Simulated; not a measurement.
# Pt2Hg2As2S6, PBE: a self-consistent calculation at fixed positions

Program: an electronic-structure code (development build), plane waves with its own PAW datasets. The cell is a known structure type with other elements put in, at an estimated volume, with no exact symmetry. It was generated, and needn't be a real material.

## Input

Lengths are in Å, energies in eV and positions fractional. Keys for the starting density, mixing and convergence are left out.

```yaml
crystal:
  lattice:
    - [-7.59702485, 0.0170806, 0.07883378]
    - [-1.40566655, -5.5311459, 2.83791366]
    - [-1.43059658, 5.58637962, 2.92986799]
  atoms:
    - { symbol: Pt, position: [0.756682, 0.995287, 0.041724] }
    - { symbol: Pt, position: [0.288649, 0.996104, 0.946591] }
    - { symbol: Hg, position: [0.198206, 0.682772, 0.331905] }
    - { symbol: Hg, position: [0.721391, 0.336937, 0.715479] }
    - { symbol: As, position: [0.690725, 0.696989, 0.372598] }
    - { symbol: As, position: [0.219172, 0.360725, 0.662211] }
    - { symbol: S, position: [0.568534, 0.451916, 0.457589] }
    - { symbol: S, position: [0.096562, 0.461014, 0.447119] }
    - { symbol: S, position: [0.024944, 0.178595, 0.741719] }
    - { symbol: S, position: [0.533011, 0.734448, 0.189199] }
    - { symbol: S, position: [0.573276, 0.029768, 0.766689] }
    - { symbol: S, position: [0.06829, 0.758418, 0.031239] }
kpoints:
  mp_grid: { grid: [3, 4, 4], shift: [0.5, 0.0, 0.5] }
magnetization:
  spin_polarized: false
scf:
  occupations: { method: fermi_dirac }
hamiltonian:
  pseudopotentials: { kind: paw }
  xc: pbe
total_charge: 2
basis:
  ecutwfc: 420
```

## Result

- Free energy: -67813.7808 eV per cell, -5651.1484 eV per atom (its zero depends on the PAW datasets)
- Energy extrapolated to zero smearing: -67813.6456 eV per cell
- Valence electrons: 140
- k-points at the start of the run: 24
- Spin: not polarised

Electrons near each atom are the smooth valence density's integral over a sphere (radii in Å: Pt 1.40, Hg 1.40, As 1.40, S 1.32). The spheres may overlap, only waves up to 11 Å⁻¹ are summed, and the values aren't ionic charges.

| Atom | Electrons |
|---|---|
| Pt 1 | 16.61 |
| Pt 2 | 16.61 |
| Hg 3 | 18.78 |
| Hg 4 | 18.60 |
| As 5 | 14.75 |
| As 6 | 14.38 |
| S 7 | 5.28 |
| S 8 | 5.68 |
| S 9 | 5.35 |
| S 10 | 5.63 |
| S 11 | 5.50 |
| S 12 | 5.34 |

Long-wave Fourier components of the smooth valence density, as its integral over the cell times exp(-iG·r), in electrons:

| h k l | d, Å | Re | Im |
|---|---|---|---|
| 1 0 0 | 6.782 | -3.28 | 0.07 |
| 0 1 -1 | 5.558 | -3.72 | -2.30 |
| 1 0 1 | 5.226 | -3.88 | 2.76 |
| 1 1 0 | 5.165 | 3.50 | 2.45 |
| 0 0 1 | 5.133 | -1.08 | 5.71 |
| 0 1 0 | 5.064 | -0.49 | 5.56 |
| 1 1 -1 | 4.306 | -9.67 | 1.36 |
| 1 -1 1 | 4.292 | 4.12 | -9.17 |
| 2 0 1 | 3.563 | -8.64 | 15.7 |
| 2 1 0 | 3.548 | 5.50 | 21.8 |
| 1 0 -1 | 3.476 | 1.36 | 2.50 |
| 1 -1 0 | 3.451 | -9.98 | 5.11 |
| 2 0 0 | 3.391 | -51.2 | -29.8 |
| 1 1 1 | 3.212 | 10.4 | -0.23 |

This state isn't known to be the ground state.
